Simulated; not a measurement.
# O6Si3, LDA: a self-consistent calculation at fixed positions

Program: an electronic-structure code (development build), plane waves with its own PAW datasets. The cell matches entry 8103513 of the Crystallography Open Database, at 1.010 times its volume per atom.

## Input

Lengths are in Å, energies in eV and positions fractional. Keys for the starting density, mixing and convergence are left out.

```yaml
crystal:
  lattice:
    - [4.59849013, 0.0, 0.0]
    - [-2.29924507, 3.98240483, 0.0]
    - [0.0, 0.0, 5.20653836]
  atoms:
    - { symbol: O, position: [0.4006, 0.3052, 0.2423] }
    - { symbol: O, position: [0.6948, 0.0954, 0.57563] }
    - { symbol: O, position: [0.9046, 0.5994, 0.90897] }
    - { symbol: O, position: [0.3052, 0.4006, 0.7577] }
    - { symbol: O, position: [0.0954, 0.6948, 0.42437] }
    - { symbol: O, position: [0.5994, 0.9046, 0.09103] }
    - { symbol: Si, position: [0.4476, 0.0, 0.3333] }
    - { symbol: Si, position: [0.0, 0.4476, 0.66663] }
    - { symbol: Si, position: [0.5524, 0.5524, 0.99997] }
kpoints:
  mp_grid: { grid: [5, 5, 4], shift: [0.0, 0.0, 0.5] }
magnetization:
  spin_polarized: false
scf:
  occupations: { method: fermi_dirac, width: 0.1085 }
hamiltonian:
  pseudopotentials: { kind: paw }
  xc: lda
basis:
  ecutwfc: 420
```

## Result

- Free energy: -5167.8536 eV per cell, -574.2060 eV per atom (its zero depends on the PAW datasets)
- Energy extrapolated to zero smearing: -5167.8536 eV per cell
- Valence electrons: 48
- k-points at the start of the run: 18
- Spin: not polarised

Electrons near each atom are the smooth valence density's integral over a sphere (radii in Å: O 0.95, Si 1.40). The spheres may overlap, only waves up to 11 Å⁻¹ are summed, and the values aren't ionic charges.

| Atom | Electrons |
|---|---|
| O 1 | 5.99 |
| O 2 | 5.99 |
| O 3 | 5.99 |
| O 4 | 5.99 |
| O 5 | 5.99 |
| O 6 | 5.99 |
| Si 7 | 7.71 |
| Si 8 | 7.71 |
| Si 9 | 7.71 |

Long-wave Fourier components of the smooth valence density, as its integral over the cell times exp(-iG·r), in electrons:

| h k l | d, Å | Re | Im |
|---|---|---|---|
| 0 1 0 | 3.982 | -4.82 | 0.00 |
| 1 0 0 | 3.982 | -4.82 | 0.00 |
| 1 -1 0 | 3.982 | -4.82 | 0.00 |
| 0 1 1 | 3.163 | -1.46 | -2.53 |
| 0 1 -1 | 3.163 | -5.01 | 8.69 |
| 1 0 1 | 3.163 | -5.02 | 8.69 |
| 1 0 -1 | 3.163 | -1.46 | -2.53 |
| 1 -1 1 | 3.163 | 2.92 | 0.00 |
| 1 -1 -1 | 3.163 | 10.0 | 0.00 |
| 1 1 0 | 2.299 | -7.73 | 13.8 |
| 1 -2 0 | 2.299 | -7.73 | 13.8 |
| 2 -1 0 | 2.299 | -7.73 | -13.8 |
| 0 1 2 | 2.179 | 0.27 | -0.47 |
| 0 1 -2 | 2.179 | 9.18 | 15.9 |

This state isn't known to be the ground state.
